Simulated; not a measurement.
# Ce4Sn2Cl10, a composed functional: a self-consistent calculation at fixed positions

Program: an electronic-structure code (development build), plane waves with its own PAW datasets. The cell is a known structure type with other elements put in, at an estimated volume. It was generated, and needn't be a real material.

## Input

Lengths are in Å, energies in eV and positions fractional. Keys for the starting density, mixing and convergence are left out.

```yaml
crystal:
  lattice:
    - [8.241621, 0.0, 0.0]
    - [0.0, 12.010531, 0.0]
    - [0.0, 0.0, 4.064314]
  atoms:
    - { symbol: Ce, position: [0.46598, 0.17285, 0.5] }
    - { symbol: Ce, position: [0.53402, 0.82715, 0.5] }
    - { symbol: Ce, position: [0.96598, 0.32715, 0.5] }
    - { symbol: Ce, position: [0.03402, 0.67285, 0.5] }
    - { symbol: Sn, position: [0.0, 0.0, 0.0] }
    - { symbol: Sn, position: [0.5, 0.5, 0.0] }
    - { symbol: Cl, position: [0.82826, 0.09314, 0.5] }
    - { symbol: Cl, position: [0.17174, 0.90686, 0.5] }
    - { symbol: Cl, position: [0.32826, 0.40686, 0.5] }
    - { symbol: Cl, position: [0.67174, 0.59314, 0.5] }
    - { symbol: Cl, position: [0.17306, 0.1951, 0.0] }
    - { symbol: Cl, position: [0.82694, 0.8049, 0.0] }
    - { symbol: Cl, position: [0.67306, 0.3049, 0.0] }
    - { symbol: Cl, position: [0.32694, 0.6951, 0.0] }
    - { symbol: Cl, position: [0.5, 0.0, 0.0] }
    - { symbol: Cl, position: [0.0, 0.5, 0.0] }
kpoints:
  mp_grid: { grid: [3, 2, 5], shift: [0.5, 0.0, 0.0] }
magnetization:
  spin_polarized: false
scf:
  occupations: { method: cold, width: 0.0241 }
  lower_state_search: standard
hamiltonian:
  pseudopotentials: { kind: paw }
  xc: { exchange: r2scan, correlation: pbesol }
total_charge: -1
basis:
  ecutwfc: 500
```

## Result

- Free energy: -49373.1867 eV per cell, -3085.8242 eV per atom (its zero depends on the PAW datasets)
- Energy extrapolated to zero smearing: -49373.1868 eV per cell
- Valence electrons: 147
- k-points at the start of the run: 12
- Spin: not polarised

Electrons near each atom are the smooth valence density's integral over a sphere (radii in Å: Ce 1.40, Sn 1.40, Cl 1.28). The spheres may overlap, only waves up to 11 Å⁻¹ are summed, and the values aren't ionic charges.

| Atom | Electrons |
|---|---|
| Ce 1 | 9.37 |
| Ce 2 | 9.37 |
| Ce 3 | 9.37 |
| Ce 4 | 9.37 |
| Sn 5 | 12.14 |
| Sn 6 | 12.14 |
| Cl 7 | 6.31 |
| Cl 8 | 6.31 |
| Cl 9 | 6.31 |
| Cl 10 | 6.31 |
| Cl 11 | 6.30 |
| Cl 12 | 6.30 |
| Cl 13 | 6.30 |
| Cl 14 | 6.30 |
| Cl 15 | 6.34 |
| Cl 16 | 6.34 |

Long-wave Fourier components of the smooth valence density, as its integral over the cell times exp(-iG·r), in electrons:

| h k l | d, Å | Re | Im |
|---|---|---|---|
| 1 1 0 | 6.796 | 8.08 | 0.00 |
| 1 -1 0 | 6.796 | 8.08 | 0.00 |
| 0 2 0 | 6.005 | 5.86 | 0.00 |
| 1 2 0 | 4.854 | -0.10 | 0.00 |
| 1 -2 0 | 4.854 | 0.10 | 0.00 |
| 2 0 0 | 4.121 | 33.5 | 0.00 |
| 0 0 1 | 4.064 | 2.81 | 0.00 |
| 2 1 0 | 3.898 | 3.91 | 0.00 |
| 2 -1 0 | 3.898 | -3.91 | 0.00 |
| 1 3 0 | 3.601 | 24.7 | 0.00 |
| 1 -3 0 | 3.601 | 24.7 | 0.00 |
| 1 1 1 | 3.488 | 16.3 | 0.00 |
| 1 1 -1 | 3.488 | 16.3 | 0.00 |
| 1 -1 1 | 3.488 | 16.3 | 0.00 |

This state isn't known to be the ground state.
